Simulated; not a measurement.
# Bi2Cd2As4, a composed functional: a self-consistent calculation at fixed positions

Program: an electronic-structure code (development build), plane waves with its own PAW datasets. The cell is a known structure type with other elements put in, at an estimated volume. It was generated, and needn't be a real material.

## Input

Lengths are in Å, energies in eV and positions fractional. Keys for the starting density, mixing and convergence are left out.

```yaml
crystal:
  lattice:
    - [0.0, 6.315469, 0.0]
    - [6.315469, 0.0, 0.0]
    - [3.157734, 3.157734, -5.924192]
  atoms:
    - { symbol: Bi, position: [0.5, 0.5, 0.0] }
    - { symbol: Bi, position: [0.25, 0.75, 0.5] }
    - { symbol: Cd, position: [0.0, 0.0, 0.0] }
    - { symbol: Cd, position: [0.75, 0.25, 0.5] }
    - { symbol: As, position: [0.375, 0.4089, 0.75] }
    - { symbol: As, position: [0.5911, 0.125, 0.25] }
    - { symbol: As, position: [0.875, 0.8411, 0.75] }
    - { symbol: As, position: [0.1589, 0.625, 0.25] }
kpoints:
  mp_grid: { grid: [3, 3, 3], shift: [0.0, 0.0, 0.0] }
magnetization:
  spin_polarized: false
scf:
  occupations: { method: fermi_dirac }
  lower_state_search: "off"
hamiltonian:
  pseudopotentials: { kind: paw }
  xc: { exchange: { pbe: 0.81, slater: 0.19 }, correlation: pbe }
basis:
  ecutwfc: 420
```

## Result

- Free energy: -60404.7504 eV per cell, -7550.5938 eV per atom (its zero depends on the PAW datasets)
- Energy extrapolated to zero smearing: -60404.6791 eV per cell
- Valence electrons: 130
- k-points at the start of the run: 6
- Spin: not polarised

Electrons near each atom are the smooth valence density's integral over a sphere (radii in Å: Bi 1.40, Cd 1.40, As 1.40). The spheres may overlap, only waves up to 11 Å⁻¹ are summed, and the values aren't ionic charges.

| Atom | Electrons |
|---|---|
| Bi 1 | 13.07 |
| Bi 2 | 13.07 |
| Cd 3 | 18.64 |
| Cd 4 | 18.64 |
| As 5 | 14.15 |
| As 6 | 14.15 |
| As 7 | 14.15 |
| As 8 | 14.15 |

Long-wave Fourier components of the smooth valence density, as its integral over the cell times exp(-iG·r), in electrons:

| h k l | d, Å | Re | Im |
|---|---|---|---|
| 0 1 0 | 5.573 | 1.58 | -1.58 |
| 0 1 1 | 5.573 | 1.58 | 1.58 |
| 1 0 0 | 5.573 | 1.58 | 1.58 |
| 1 0 1 | 5.573 | 1.58 | -1.58 |
| 1 1 0 | 3.566 | 48.2 | 43.7 |
| 1 1 2 | 3.566 | 48.2 | -43.7 |
| 1 -1 1 | 3.566 | 48.2 | 43.7 |
| 1 -1 -1 | 3.566 | 48.2 | -43.7 |
| 0 1 2 | 3.349 | 8.91 | -8.91 |
| 0 1 -1 | 3.349 | 8.91 | 8.91 |
| 1 0 2 | 3.349 | 8.91 | 8.91 |
| 1 0 -1 | 3.349 | 8.91 | -8.91 |
| 0 2 1 | 3.158 | 4.69 | 0.00 |
| 2 0 1 | 3.158 | 4.69 | 0.00 |

This state isn't known to be the ground state.
